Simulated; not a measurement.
# Er8Pt4, a composed functional: a self-consistent calculation at fixed positions

Program: an electronic-structure code (development build), plane waves with its own PAW datasets. The cell is strained, with displaced atoms. It was generated, and needn't be a real material.

## Input

Lengths are in Å, energies in eV and positions fractional. Keys for the starting density, mixing and convergence are left out.

```yaml
crystal:
  lattice:
    - [6.990989, -0.000331, -0.090431]
    - [-0.000222, 4.682717, -0.038014]
    - [-0.111391, -0.070033, 8.677576]
  atoms:
    - { symbol: Er, position: [0.99145, 0.255629, 0.668805] }
    - { symbol: Er, position: [0.508283, 0.747183, 0.166028] }
    - { symbol: Er, position: [0.483607, 0.240528, 0.829063] }
    - { symbol: Er, position: [0.016466, 0.748283, 0.326366] }
    - { symbol: Pt, position: [0.251018, 0.234707, 0.092992] }
    - { symbol: Pt, position: [0.25616, 0.735627, 0.593173] }
    - { symbol: Pt, position: [0.735448, 0.261852, 0.408069] }
    - { symbol: Pt, position: [0.755463, 0.75668, 0.907505] }
    - { symbol: Er, position: [0.859746, 0.257079, 0.080925] }
    - { symbol: Er, position: [0.652493, 0.742977, 0.573154] }
    - { symbol: Er, position: [0.368276, 0.248461, 0.418267] }
    - { symbol: Er, position: [0.144677, 0.757387, 0.916722] }
kpoints:
  mp_grid: { grid: [3, 4, 2], shift: [0.0, 0.0, 0.0] }
magnetization:
  spin_polarized: false
scf:
  occupations: { method: gaussian, width: 0.0372 }
  lower_state_search: "off"
hamiltonian:
  pseudopotentials: { kind: paw }
  xc: { exchange: slater, correlation: none }
basis:
  ecutwfc: 420
```

## Result

- Free energy: -141491.4278 eV per cell, -11790.9523 eV per atom (its zero depends on the PAW datasets)
- Energy extrapolated to zero smearing: -141491.3003 eV per cell
- Valence electrons: 248
- k-points at the start of the run: 14
- Spin: not polarised

Electrons near each atom are the smooth valence density's integral over a sphere (radii in Å: Er 1.40, Pt 1.40). The spheres may overlap, only waves up to 11 Å⁻¹ are summed, and the values aren't ionic charges.

| Atom | Electrons |
|---|---|
| Er 1 | 20.03 |
| Er 2 | 20.04 |
| Er 3 | 20.02 |
| Er 4 | 20.02 |
| Pt 5 | 17.04 |
| Pt 6 | 17.00 |
| Pt 7 | 17.08 |
| Pt 8 | 17.01 |
| Er 9 | 20.16 |
| Er 10 | 20.18 |
| Er 11 | 20.23 |
| Er 12 | 20.18 |

Long-wave Fourier components of the smooth valence density, as its integral over the cell times exp(-iG·r), in electrons:

| h k l | d, Å | Re | Im |
|---|---|---|---|
| 0 0 1 | 8.675 | 0.03 | -0.64 |
| 1 0 0 | 6.989 | -1.70 | -0.79 |
| 1 0 -1 | 5.512 | 6.47 | -3.74 |
| 1 0 1 | 5.375 | 7.87 | -0.17 |
| 0 1 0 | 4.682 | -1.06 | 0.07 |
| 0 0 2 | 4.337 | 22.6 | 0.06 |
| 0 1 -1 | 4.149 | 7.68 | -0.08 |
| 0 1 1 | 4.093 | 1.90 | 1.14 |
| 1 -1 0 | 3.891 | -1.05 | -5.00 |
| 1 1 0 | 3.889 | -0.95 | -0.12 |
| 1 0 -2 | 3.729 | -2.47 | 5.64 |
| 1 0 2 | 3.643 | -2.14 | 1.00 |
| 1 1 -1 | 3.586 | 0.75 | -1.08 |
| 1 -1 -1 | 3.551 | 2.04 | 0.27 |

This state isn't known to be the ground state.
